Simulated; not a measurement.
# BrZr7N7, PBE: a self-consistent calculation at fixed positions

Program: an electronic-structure code (development build), plane waves with its own PAW datasets. The system is an isolated atom, molecule or cluster in a periodic box.

## Input

Lengths are in Å, energies in eV and positions fractional. Keys for the starting density, mixing and convergence are left out.

```yaml
crystal:
  lattice:
    - [18.950135, 0.0, 0.0]
    - [0.0, 16.549109, 0.0]
    - [0.0, 0.0, 16.047563]
  atoms:
    - { symbol: Br, position: [0.54658129, 0.621689205, 0.373896382] }
    - { symbol: Zr, position: [0.488205078, 0.609524216, 0.531951535] }
    - { symbol: "N", position: [0.476744967, 0.486883617, 0.500951627] }
    - { symbol: Zr, position: [0.512123705, 0.461832246, 0.382389709] }
    - { symbol: "N", position: [0.596399466, 0.416127864, 0.447925201] }
    - { symbol: "N", position: [0.405550242, 0.460667185, 0.353406367] }
    - { symbol: Zr, position: [0.563092561, 0.443132401, 0.56741953] }
    - { symbol: "N", position: [0.573535482, 0.56627537, 0.602015638] }
    - { symbol: Zr, position: [0.370026985, 0.491726123, 0.470454938] }
    - { symbol: Zr, position: [0.680643456, 0.561274546, 0.625470828] }
    - { symbol: "N", position: [0.381414152, 0.612945724, 0.505066018] }
    - { symbol: Zr, position: [0.2962154, 0.660808206, 0.438799175] }
    - { symbol: Zr, position: [0.7037846, 0.410857276, 0.476954562] }
    - { symbol: "N", position: [0.453964273, 0.639232527, 0.650207205] }
    - { symbol: "N", position: [0.503900832, 0.339191794, 0.349792795] }
kpoints:
  mp_grid: { grid: [1, 1, 1], shift: [0.0, 0.0, 0.0] }
magnetization:
  spin_polarized: false
scf:
  occupations: { method: fermi_dirac }
  lower_state_search: "off"
hamiltonian:
  pseudopotentials: { kind: paw }
  xc: pbe
basis:
  ecutwfc: 420
```

## Result

- Free energy: -34746.5123 eV per cell, -2316.4342 eV per atom (its zero depends on the PAW datasets)
- Energy extrapolated to zero smearing: -34746.1301 eV per cell
- Valence electrons: 126
- k-points at the start of the run: 1
- Spin: not polarised

Electrons near each atom are the smooth valence density's integral over a sphere (radii in Å: Br 1.40, Zr 1.40, N 1.02). The spheres may overlap, only waves up to 11 Å⁻¹ are summed, and the values aren't ionic charges.

| Atom | Electrons |
|---|---|
| Br 1 | 6.14 |
| Zr 2 | 10.53 |
| N 3 | 5.11 |
| Zr 4 | 10.58 |
| N 5 | 4.91 |
| N 6 | 4.69 |
| Zr 7 | 10.34 |
| N 8 | 4.87 |
| Zr 9 | 10.37 |
| Zr 10 | 9.99 |
| N 11 | 4.89 |
| Zr 12 | 9.90 |
| Zr 13 | 9.97 |
| N 14 | 4.42 |
| N 15 | 4.38 |

Long-wave Fourier components of the smooth valence density, as its integral over the cell times exp(-iG·r), in electrons:

| h k l | d, Å | Re | Im |
|---|---|---|---|
| 1 0 0 | 18.950 | -91.8 | 5.32 |
| 0 1 0 | 16.549 | -103 | 13.5 |
| 0 0 1 | 16.048 | -104 | -8.12 |
| 1 1 0 | 12.465 | 90.6 | -15.8 |
| 1 -1 0 | 12.465 | 61.0 | 0.02 |
| 1 0 1 | 12.246 | 62.6 | 4.49 |
| 1 0 -1 | 12.246 | 86.9 | -10.5 |
| 0 1 1 | 11.521 | 76.7 | -6.12 |
| 0 1 -1 | 11.521 | 94.0 | -16.1 |
| 1 1 1 | 9.844 | -58.1 | 2.38 |
| 1 1 -1 | 9.844 | -96.2 | 22.3 |
| 1 -1 1 | 9.844 | -45.5 | -2.57 |
| 1 -1 -1 | 9.844 | -49.6 | -0.21 |
| 2 0 0 | 9.475 | 29.8 | -3.96 |

This state isn't known to be the ground state.
